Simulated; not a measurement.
# Ca4Ga4Pt4, a composed functional: a self-consistent calculation at fixed positions

Program: an electronic-structure code (development build), plane waves with its own PAW datasets. The cell matches entry 1527281 of the Crystallography Open Database, at 0.987 times its volume per atom.

## Input

Lengths are in Å, energies in eV and positions fractional. Keys for the starting density, mixing and convergence are left out.

```yaml
crystal:
  lattice:
    - [7.15258, 0.0, 0.0]
    - [0.0, 4.409629, 0.0]
    - [0.0, 0.0, 7.561783]
  atoms:
    - { symbol: Ca, position: [0.0088, 0.25, 0.6911] }
    - { symbol: Ca, position: [0.4912, 0.75, 0.1911] }
    - { symbol: Ca, position: [0.5088, 0.25, 0.8089] }
    - { symbol: Ca, position: [0.9912, 0.75, 0.3089] }
    - { symbol: Ga, position: [0.1704, 0.25, 0.0788] }
    - { symbol: Ga, position: [0.3296, 0.75, 0.5788] }
    - { symbol: Ga, position: [0.6704, 0.25, 0.4212] }
    - { symbol: Ga, position: [0.8296, 0.75, 0.9212] }
    - { symbol: Pt, position: [0.2983, 0.25, 0.4014] }
    - { symbol: Pt, position: [0.2017, 0.75, 0.9014] }
    - { symbol: Pt, position: [0.7983, 0.25, 0.0986] }
    - { symbol: Pt, position: [0.7017, 0.75, 0.5986] }
kpoints:
  mp_grid: { grid: [3, 4, 3], shift: [0.0, 0.0, 0.5] }
magnetization:
  spin_polarized: false
scf:
  occupations: { method: cold, width: 0.0182 }
  lower_state_search: "off"
hamiltonian:
  pseudopotentials: { kind: paw }
  xc: { exchange: rpbe, correlation: pbe }
basis:
  ecutwfc: 420
```

## Result

- Free energy: -72596.7421 eV per cell, -6049.7285 eV per atom (its zero depends on the PAW datasets)
- Energy extrapolated to zero smearing: -72596.7418 eV per cell
- Valence electrons: 164
- k-points at the start of the run: 12
- Spin: not polarised

Electrons near each atom are the smooth valence density's integral over a sphere (radii in Å: Ca 1.40, Ga 1.40, Pt 1.40). The spheres may overlap, only waves up to 11 Å⁻¹ are summed, and the values aren't ionic charges.

| Atom | Electrons |
|---|---|
| Ca 1 | 8.55 |
| Ca 2 | 8.55 |
| Ca 3 | 8.55 |
| Ca 4 | 8.55 |
| Ga 5 | 12.16 |
| Ga 6 | 12.16 |
| Ga 7 | 12.16 |
| Ga 8 | 12.16 |
| Pt 9 | 17.06 |
| Pt 10 | 17.06 |
| Pt 11 | 17.06 |
| Pt 12 | 17.06 |

Long-wave Fourier components of the smooth valence density, as its integral over the cell times exp(-iG·r), in electrons:

| h k l | d, Å | Re | Im |
|---|---|---|---|
| 1 0 1 | 5.196 | 22.4 | 0.00 |
| 1 0 -1 | 5.196 | 22.4 | 0.00 |
| 0 1 1 | 3.809 | -24.8 | 0.00 |
| 0 1 -1 | 3.809 | 24.8 | 0.00 |
| 0 0 2 | 3.781 | 19.4 | 0.00 |
| 2 0 0 | 3.576 | -37.3 | 0.00 |
| 1 1 1 | 3.362 | 8.09 | 0.00 |
| 1 1 -1 | 3.362 | 8.09 | 0.00 |
| 1 -1 1 | 3.362 | -8.09 | 0.00 |
| 1 -1 -1 | 3.362 | -8.09 | 0.00 |
| 1 0 2 | 3.343 | 14.0 | 0.00 |
| 1 0 -2 | 3.343 | -14.0 | 0.00 |
| 2 0 1 | 3.233 | 2.74 | 0.00 |
| 2 0 -1 | 3.233 | -2.74 | 0.00 |

This state isn't known to be the ground state.
